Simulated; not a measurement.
# Fe2N2, r2SCAN +U: a self-consistent calculation at fixed positions

Program: an electronic-structure code (development build), plane waves with its own PAW datasets. The cell is a known structure type with other elements put in, at an estimated volume. It was generated, and needn't be a real material.

## Input

Lengths are in Å, energies in eV and positions fractional. Keys for the starting density, mixing and convergence are left out.

```yaml
crystal:
  lattice:
    - [4.25980401, 2.129902, 2.129902]
    - [2.129902, 4.25980401, 2.129902]
    - [2.129902, 2.129902, 4.25980401]
  atoms:
    - { symbol: Fe, position: [0.0, 0.0, 0.0], spin: 5.0 }
    - { symbol: Fe, position: [0.5, 0.5, 0.5], spin: -5.0 }
    - { symbol: "N", position: [0.25, 0.25, 0.25] }
    - { symbol: "N", position: [0.75, 0.75, 0.75] }
kpoints:
  mp_grid: { grid: [7, 7, 7], shift: [0.0, 0.0, 0.0] }
magnetization:
  spin_polarized: true
scf:
  occupations: { method: gaussian, width: 0.0174 }
hamiltonian:
  pseudopotentials: { kind: paw }
  xc: r2scan
  hubbard:
    projectors: all-electron-ortho-atomic
    sites: [{ species: Fe, l: d, u_eff: 2.31 }]
basis:
  ecutwfc: 500
```

## Result

- Free energy: -9739.1282 eV per cell, -2434.7821 eV per atom (its zero depends on the PAW datasets)
- Energy extrapolated to zero smearing: -9739.1282 eV per cell
- Valence electrons: 42
- k-points at the start of the run: 44
- Spin: collinear
- Total spin moment of the cell: about 0.0 μB

Electrons near each atom are the smooth valence density's integral over a sphere (radii in Å: Fe 1.40, N 1.02). The spheres may overlap, only waves up to 11 Å⁻¹ are summed, and the values aren't ionic charges. The spin moments are the program's own, from other spheres that don't overlap.

| Atom | Electrons | Spin moment, μB |
|---|---|---|
| Fe 1 | 15.62 | 3.79 |
| Fe 2 | 15.62 | -3.79 |
| N 3 | 4.98 | 0.00 |
| N 4 | 4.98 | 0.00 |

Long-wave Fourier components of the smooth valence density, as its integral over the cell times exp(-iG·r), in electrons:

| h k l | d, Å | Re | Im |
|---|---|---|---|
| 0 1 1 | 2.459 | 14.1 | 0.00 |
| 1 0 1 | 2.459 | 14.1 | 0.00 |
| 1 1 0 | 2.459 | 14.1 | 0.00 |
| 2 2 2 | 2.459 | 14.1 | 0.00 |
| 2 1 1 | 2.130 | 22.4 | 0.00 |
| 1 1 2 | 2.130 | 22.4 | 0.00 |
| 1 2 1 | 2.130 | 22.4 | 0.00 |
| 1 0 -1 | 1.506 | 14.0 | 0.00 |
| 0 1 -1 | 1.506 | 14.0 | 0.00 |
| 1 -1 0 | 1.506 | 14.0 | 0.00 |
| 3 2 3 | 1.506 | 14.0 | 0.00 |
| 3 3 2 | 1.506 | 14.0 | 0.00 |
| 2 3 3 | 1.506 | 14.0 | 0.00 |
| 0 0 2 | 1.284 | 8.11 | 0.00 |

This state isn't known to be the ground state.
